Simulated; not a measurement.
# Sn8Ru2Dy2, PBE: a self-consistent calculation at fixed positions

Program: an electronic-structure code (development build), plane waves with its own PAW datasets. The cell is disordered. It was generated, and needn't be a real material.

## Input

Lengths are in Å, energies in eV and positions fractional. Keys for the starting density, mixing and convergence are left out.

```yaml
crystal:
  lattice:
    - [6.622228, -0.518095, 0.388367]
    - [0.695828, 7.515013, 0.003083]
    - [0.620696, 1.220878, 5.8858]
  atoms:
    - { symbol: Sn, position: [0.354842, 0.238711, 0.059837] }
    - { symbol: Sn, position: [0.897419, 0.278218, 0.51883] }
    - { symbol: Sn, position: [0.819035, 0.108632, 0.196225] }
    - { symbol: Sn, position: [0.494219, 0.904475, 0.523676] }
    - { symbol: Sn, position: [0.501934, 0.389108, 0.590832] }
    - { symbol: Sn, position: [0.151941, 0.557057, 0.495679] }
    - { symbol: Sn, position: [0.193439, 0.907817, 0.262839] }
    - { symbol: Sn, position: [0.703188, 0.45077, 0.933855] }
    - { symbol: Ru, position: [0.172798, 0.061424, 0.766787] }
    - { symbol: Ru, position: [0.677223, 0.002295, 0.849938] }
    - { symbol: Dy, position: [0.785868, 0.690156, 0.255878] }
    - { symbol: Dy, position: [0.249699, 0.642028, 0.94145] }
kpoints:
  mp_grid: { grid: [3, 3, 3], shift: [0.5, 0.5, 0.5] }
magnetization:
  spin_polarized: false
scf:
  occupations: { method: fermi_dirac }
  lower_state_search: "off"
hamiltonian:
  pseudopotentials: { kind: paw }
  xc: pbe
basis:
  ecutwfc: 420
```

## Result

- Free energy: -81150.4307 eV per cell, -6762.5359 eV per atom (its zero depends on the PAW datasets)
- Energy extrapolated to zero smearing: -81149.5764 eV per cell
- Valence electrons: 184
- k-points at the start of the run: 14
- Spin: not polarised

Electrons near each atom are the smooth valence density's integral over a sphere (radii in Å: Sn 1.40, Ru 1.40, Dy 1.40). The spheres may overlap, only waves up to 11 Å⁻¹ are summed, and the values aren't ionic charges.

| Atom | Electrons |
|---|---|
| Sn 1 | 12.40 |
| Sn 2 | 12.46 |
| Sn 3 | 12.42 |
| Sn 4 | 12.42 |
| Sn 5 | 12.43 |
| Sn 6 | 12.50 |
| Sn 7 | 12.46 |
| Sn 8 | 12.36 |
| Ru 9 | 14.85 |
| Ru 10 | 14.91 |
| Dy 11 | 18.00 |
| Dy 12 | 17.95 |

Long-wave Fourier components of the smooth valence density, as its integral over the cell times exp(-iG·r), in electrons:

| h k l | d, Å | Re | Im |
|---|---|---|---|
| 0 1 0 | 7.376 | 6.11 | -0.95 |
| 1 0 0 | 6.584 | -4.88 | -1.55 |
| 0 0 1 | 5.846 | 4.64 | 0.81 |
| 0 1 1 | 5.140 | 20.4 | 1.13 |
| 1 -1 0 | 4.953 | -10.5 | -1.80 |
| 1 1 0 | 4.872 | 9.98 | 3.21 |
| 1 0 1 | 4.721 | 8.47 | -17.5 |
| 1 1 1 | 4.298 | 7.91 | 22.4 |
| 0 1 -1 | 4.173 | -12.6 | 1.14 |
| 1 0 -1 | 4.090 | -18.8 | 13.0 |
| 1 -1 -1 | 3.844 | 19.4 | -1.00 |
| 1 -1 1 | 3.717 | 0.24 | -16.3 |
| 0 2 0 | 3.688 | 13.4 | -13.1 |
| 0 2 1 | 3.467 | -5.50 | 0.35 |

This state isn't known to be the ground state.
